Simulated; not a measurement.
# Cu2CoSnS4, LDA with spin-orbit coupling: a self-consistent calculation at fixed positions

Program: an electronic-structure code (development build), plane waves with its own PAW datasets. The cell is a known structure type with other elements put in, then strained and with its atoms displaced. It was generated, and needn't be a real material.

## Input

Lengths are in Å, energies in eV and positions fractional. Keys for the starting density, mixing and convergence are left out.

```yaml
crystal:
  lattice:
    - [0.058127, 5.566145, 0.055111]
    - [5.459858, 0.058127, -0.211082]
    - [2.966724, 2.7579, -5.595927]
  atoms:
    - { symbol: Cu, position: [0.776619, 0.259365, 0.474681], spin: 1, spin_axis: [0.46562, 0.13448, -0.87471] }
    - { symbol: Cu, position: [0.250081, 0.740049, 0.52122], spin: 1, spin_axis: [0.46562, 0.13448, -0.87471] }
    - { symbol: Co, position: [0.023761, 0.00045, 0.982553], spin: 3, spin_axis: [0.46562, 0.13448, -0.87471] }
    - { symbol: Sn, position: [0.498187, 0.514354, 0.993278] }
    - { symbol: S, position: [0.637615, 0.625419, 0.23861] }
    - { symbol: S, position: [0.369798, 0.873781, 0.74337] }
    - { symbol: S, position: [0.142694, 0.129812, 0.241689] }
    - { symbol: S, position: [0.884493, 0.379904, 0.733271] }
kpoints:
  mp_grid: { grid: [4, 4, 3], shift: [0.5, 0.5, 0.0] }
magnetization:
  noncollinear: true
  spin_orbit: true
scf:
  occupations: { method: fermi_dirac, width: 0.069 }
hamiltonian:
  pseudopotentials: { kind: paw_fr }
  xc: lda
basis:
  ecutwfc: 420
```

## Result

- Free energy: -27535.7702 eV per cell, -3441.9713 eV per atom (its zero depends on the PAW datasets)
- Energy extrapolated to zero smearing: -27535.7392 eV per cell
- Valence electrons: 93
- k-points at the start of the run: 48
- Spin: spinor wavefunctions
- Total spin moment of the cell: about (2.2, 0.3, 1.9) μB

Electrons near each atom are the smooth valence density's integral over a sphere (radii in Å: Cu 1.40, Co 1.39, Sn 1.40, S 1.32). The spheres may overlap, only waves up to 11 Å⁻¹ are summed, and the values aren't ionic charges. The spin moments are the program's own, under a smooth weight round each atom that overlaps its neighbours', so an atom can show some of a neighbour's spin and they needn't add up to the total.

| Atom | Electrons | Spin moment (x, y, z), μB |
|---|---|---|
| Cu 1 | 18.54 | 0.08, 0.01, 0.07 |
| Cu 2 | 18.59 | 0.08, 0.01, 0.07 |
| Co 3 | 16.34 | 1.50, 0.19, 1.36 |
| Sn 4 | 12.53 | 0.01, 0.00, 0.01 |
| S 5 | 5.35 | 0.07, 0.01, 0.07 |
| S 6 | 5.49 | 0.07, 0.01, 0.06 |
| S 7 | 5.40 | 0.06, 0.01, 0.05 |
| S 8 | 5.32 | 0.08, 0.01, 0.07 |

Long-wave Fourier components of the smooth valence density, as its integral over the cell times exp(-iG·r), in electrons:

| h k l | d, Å | Re | Im |
|---|---|---|---|
| 0 0 1 | 5.505 | -7.80 | 1.70 |
| 0 1 1 | 5.038 | 0.87 | 2.31 |
| 1 0 0 | 5.008 | 6.81 | -2.97 |
| 1 0 1 | 4.925 | 6.04 | -1.05 |
| 0 1 0 | 4.740 | 1.80 | 0.94 |
| 1 1 1 | 3.936 | -8.40 | 2.01 |
| 1 -1 0 | 3.850 | -8.57 | 1.13 |
| 1 1 2 | 3.265 | 50.6 | 11.1 |
| 1 -1 -1 | 3.262 | 52.1 | 6.10 |
| 0 1 2 | 3.158 | 10.9 | 3.31 |
| 1 1 0 | 3.142 | 49.5 | -16.2 |
| 1 0 -1 | 3.094 | -2.98 | -2.66 |
| 1 -1 1 | 3.058 | 50.1 | -12.1 |
| 1 0 2 | 3.034 | -1.37 | 0.57 |

This state isn't known to be the ground state.
